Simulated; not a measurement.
# La2Fe4O8, PBE +U: a self-consistent calculation at fixed positions

Program: an electronic-structure code (development build), plane waves with its own PAW datasets. The cell is a known structure type with other elements put in, at an estimated volume. It was generated, and needn't be a real material.

## Input

Lengths are in Å, energies in eV and positions fractional. Keys for the starting density, mixing and convergence are left out.

```yaml
crystal:
  lattice:
    - [0.0, 4.39030339, 4.39030339]
    - [4.39030339, 0.0, 4.39030339]
    - [4.39030339, 4.39030339, 0.0]
  atoms:
    - { symbol: La, position: [0.125, 0.125, 0.125], spin: 0.0 }
    - { symbol: La, position: [0.875, 0.875, 0.875], spin: 0.0 }
    - { symbol: Fe, position: [0.5, 0.5, 0.5], spin: 4.0 }
    - { symbol: Fe, position: [0.0, 0.5, 0.5], spin: -4.0 }
    - { symbol: Fe, position: [0.5, 0.5, 0.0], spin: 4.0 }
    - { symbol: Fe, position: [0.5, 0.0, 0.5], spin: -4.0 }
    - { symbol: O, position: [0.2629, 0.2629, 0.2629], spin: 0.0 }
    - { symbol: O, position: [0.2887, 0.7371, 0.7371], spin: 0.0 }
    - { symbol: O, position: [0.2629, 0.2629, 0.7113], spin: 0.0 }
    - { symbol: O, position: [0.7371, 0.2887, 0.7371], spin: 0.0 }
    - { symbol: O, position: [0.7113, 0.2629, 0.2629], spin: 0.0 }
    - { symbol: O, position: [0.7371, 0.7371, 0.7371], spin: 0.0 }
    - { symbol: O, position: [0.2629, 0.7113, 0.2629], spin: 0.0 }
    - { symbol: O, position: [0.7371, 0.7371, 0.2887], spin: 0.0 }
kpoints:
  mp_grid: { grid: [4, 4, 4], shift: [0.0, 0.0, 0.0] }
magnetization:
  spin_polarized: true
scf:
  occupations: { method: fermi_dirac }
hamiltonian:
  pseudopotentials: { kind: paw }
  xc: pbe
  hubbard:
    projectors: all-electron-ortho-atomic
    sites: [{ species: Fe, l: d, u_eff: 5.76 }]
basis:
  ecutwfc: 420
```

## Result

- Free energy: -34957.3811 eV per cell, -2496.9558 eV per atom (its zero depends on the PAW datasets)
- Energy extrapolated to zero smearing: -34957.3808 eV per cell
- Valence electrons: 134
- k-points at the start of the run: 36 (the crystal's symmetry wasn't imposed)
- Spin: collinear
- Total spin moment of the cell: about 0.0 μB

Electrons near each atom are the smooth valence density's integral over a sphere (radii in Å: La 1.40, Fe 1.40, O 0.95). The spheres may overlap, only waves up to 11 Å⁻¹ are summed, and the values aren't ionic charges. The spin moments are the program's own, from other spheres that don't overlap.

| Atom | Electrons | Spin moment, μB |
|---|---|---|
| La 1 | 8.93 | 0.00 |
| La 2 | 8.93 | 0.00 |
| Fe 3 | 15.44 | 3.99 |
| Fe 4 | 15.44 | -3.99 |
| Fe 5 | 15.69 | 3.43 |
| Fe 6 | 15.69 | -3.43 |
| O 7 | 5.80 | -0.08 |
| O 8 | 5.80 | 0.08 |
| O 9 | 5.79 | -0.02 |
| O 10 | 5.79 | 0.02 |
| O 11 | 5.80 | 0.08 |
| O 12 | 5.80 | -0.08 |
| O 13 | 5.79 | 0.02 |
| O 14 | 5.79 | -0.02 |

Long-wave Fourier components of the smooth valence density, as its integral over the cell times exp(-iG·r), in electrons:

| h k l | d, Å | Re | Im |
|---|---|---|---|
| 0 0 1 | 5.069 | -22.2 | 0.00 |
| 0 1 0 | 5.069 | -22.2 | 0.00 |
| 1 0 0 | 5.069 | -22.5 | 0.00 |
| 1 1 1 | 5.069 | 22.5 | 0.00 |
| 0 1 1 | 4.390 | -0.47 | 0.00 |
| 0 1 -1 | 3.104 | 9.23 | 0.00 |
| 1 0 -1 | 3.104 | 9.74 | 0.00 |
| 1 1 2 | 3.104 | -9.74 | 0.00 |
| 1 2 1 | 3.104 | -9.74 | 0.00 |
| 1 -1 0 | 3.104 | 9.74 | 0.00 |
| 2 1 1 | 3.104 | -10.1 | 0.00 |
| 0 1 2 | 2.647 | -24.0 | 0.00 |
| 0 2 1 | 2.647 | -24.0 | 0.00 |
| 1 0 2 | 2.647 | -24.4 | 0.00 |

This state isn't known to be the ground state.
